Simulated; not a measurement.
# Th2Br8, a composed functional: a self-consistent calculation at fixed positions

Program: an electronic-structure code (development build), plane waves with its own PAW datasets. The cell matches entry 4031208 of the Crystallography Open Database, at 0.977 times its volume per atom.

## Input

Lengths are in Å, energies in eV and positions fractional. Keys for the starting density, mixing and convergence are left out.

```yaml
crystal:
  lattice:
    - [-4.430795, 4.430795, 3.950557]
    - [4.430795, -4.430795, 3.950557]
    - [4.430795, 4.430795, -3.950557]
  atoms:
    - { symbol: Th, position: [0.125, 0.875, 0.25] }
    - { symbol: Th, position: [0.875, 0.125, 0.75] }
    - { symbol: Br, position: [0.357, 0.796, 0.561] }
    - { symbol: Br, position: [0.796, 0.735, 0.439] }
    - { symbol: Br, position: [0.735, 0.796, 0.939] }
    - { symbol: Br, position: [0.796, 0.357, 0.061] }
    - { symbol: Br, position: [0.643, 0.204, 0.439] }
    - { symbol: Br, position: [0.204, 0.643, 0.939] }
    - { symbol: Br, position: [0.265, 0.204, 0.061] }
    - { symbol: Br, position: [0.204, 0.265, 0.561] }
kpoints:
  mp_grid: { grid: [2, 2, 2], shift: [0, 0, 0] }
magnetization:
  spin_polarized: false
scf:
  occupations: { method: fermi_dirac }
hamiltonian:
  pseudopotentials: { kind: paw }
  xc: { exchange: pbesol, correlation: pbesol, exx: { coeff: 0.427 } }
basis:
  ecutwfc: 420
```

## Result

The hybrid ran on the mesh above. Its free energy and density were then corrected to a 3×3×3 mesh, by adding the change that a PBEsol run showed between the two meshes.

- Free energy: -48393.0287 eV per cell, -4839.3029 eV per atom (its zero depends on the PAW datasets)
- Valence electrons: 80
- k-points at the start of the run: 4
- Spin: not polarised

Electrons near each atom are the smooth valence density's integral over a sphere (radii in Å: Th 1.40, Br 1.40). The spheres may overlap, only waves up to 11 Å⁻¹ are summed, and the values aren't ionic charges.

| Atom | Electrons |
|---|---|
| Th 1 | 8.34 |
| Th 2 | 8.34 |
| Br 3 | 6.17 |
| Br 4 | 6.17 |
| Br 5 | 6.17 |
| Br 6 | 6.17 |
| Br 7 | 6.17 |
| Br 8 | 6.17 |
| Br 9 | 6.17 |
| Br 10 | 6.17 |

Long-wave Fourier components of the smooth valence density, as its integral over the cell times exp(-iG·r), in electrons:

| h k l | d, Å | Re | Im |
|---|---|---|---|
| 1 0 -1 | 5.897 | 10.2 | 0.00 |
| 0 1 0 | 5.897 | 10.2 | 0.00 |
| 0 1 -1 | 5.897 | -10.2 | 0.00 |
| 1 0 0 | 5.897 | 10.2 | 0.00 |
| 1 -1 -1 | 4.431 | 18.1 | 0.00 |
| 1 -1 1 | 4.431 | -18.1 | 0.00 |
| 2 -1 -1 | 3.542 | -1.43 | 0.00 |
| 0 1 1 | 3.542 | -1.43 | 0.00 |
| 0 1 -2 | 3.542 | 1.43 | 0.00 |
| 1 0 1 | 3.542 | 1.43 | 0.00 |
| 1 0 -2 | 3.542 | 1.43 | 0.00 |
| 1 -2 0 | 3.542 | 1.43 | 0.00 |
| 1 -2 1 | 3.542 | 1.43 | 0.00 |
| 2 -1 0 | 3.542 | 1.43 | 0.00 |

This state isn't known to be the ground state.
